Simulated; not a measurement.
# Ga4Se4, PBEsol with spin-orbit coupling: a self-consistent calculation at fixed positions

Program: an electronic-structure code (development build), plane waves with its own PAW datasets. The cell is a known structure type with other elements put in, at an estimated volume, with no exact symmetry. It was generated, and needn't be a real material.

## Input

Lengths are in Å, energies in eV and positions fractional. Keys for the starting density, mixing and convergence are left out.

```yaml
crystal:
  lattice:
    - [1.92765539, 3.47586021, -0.04291952]
    - [-1.84989803, 3.43096698, -0.00629586]
    - [-0.15834598, -0.12285058, 16.33355395]
  atoms:
    - { symbol: Ga, position: [0.316517, 0.355512, 0.171046] }
    - { symbol: Ga, position: [0.654525, 0.65157, 0.666009] }
    - { symbol: Ga, position: [0.339075, 0.331685, 0.32892] }
    - { symbol: Ga, position: [0.656553, 0.656583, 0.828591] }
    - { symbol: Se, position: [0.339811, 0.349281, 0.596154] }
    - { symbol: Se, position: [0.650258, 0.677848, 0.098327] }
    - { symbol: Se, position: [0.306796, 0.350928, 0.895909] }
    - { symbol: Se, position: [0.693793, 0.654872, 0.401943] }
kpoints:
  mp_grid: { grid: [5, 6, 2], shift: [0.5, 0.5, 0.0] }
magnetization:
  noncollinear: true
  spin_orbit: true
scf:
  occupations: { method: fermi_dirac }
hamiltonian:
  pseudopotentials: { kind: paw_fr }
  xc: pbesol
basis:
  ecutwfc: 420
```

## Result

- Free energy: -36674.4864 eV per cell, -4584.3108 eV per atom (its zero depends on the PAW datasets)
- Energy extrapolated to zero smearing: -36674.4856 eV per cell
- Valence electrons: 116
- k-points at the start of the run: 30
- Spin: spinor wavefunctions, with every site's spin moment under 0.01 μB

Electrons near each atom are the smooth valence density's integral over a sphere (radii in Å: Ga 1.40, Se 1.40). The spheres may overlap, only waves up to 11 Å⁻¹ are summed, and the values aren't ionic charges.

| Atom | Electrons |
|---|---|
| Ga 1 | 11.98 |
| Ga 2 | 11.98 |
| Ga 3 | 11.97 |
| Ga 4 | 12.01 |
| Se 5 | 15.00 |
| Se 6 | 14.98 |
| Se 7 | 15.02 |
| Se 8 | 14.99 |

Long-wave Fourier components of the smooth valence density, as its integral over the cell times exp(-iG·r), in electrons:

| h k l | d, Å | Re | Im |
|---|---|---|---|
| 0 0 1 | 16.330 | -0.86 | 0.12 |
| 0 0 2 | 8.165 | -6.81 | 0.00 |
| 0 0 3 | 5.443 | -2.00 | 0.60 |
| 0 0 4 | 4.082 | -58.0 | -2.63 |
| 1 1 0 | 3.452 | -39.8 | -0.12 |
| 1 1 -1 | 3.388 | -7.36 | -4.08 |
| 1 1 1 | 3.368 | 6.35 | 1.14 |
| 1 0 0 | 3.346 | -40.9 | -1.39 |
| 1 0 -1 | 3.293 | 5.03 | -1.12 |
| 0 1 0 | 3.282 | -46.4 | 1.14 |
| 0 0 5 | 3.266 | 1.34 | -2.11 |
| 1 0 1 | 3.262 | -4.26 | -3.45 |
| 0 1 1 | 3.224 | -4.02 | -0.24 |
| 0 1 -1 | 3.211 | 6.02 | 2.63 |

This state isn't known to be the ground state.
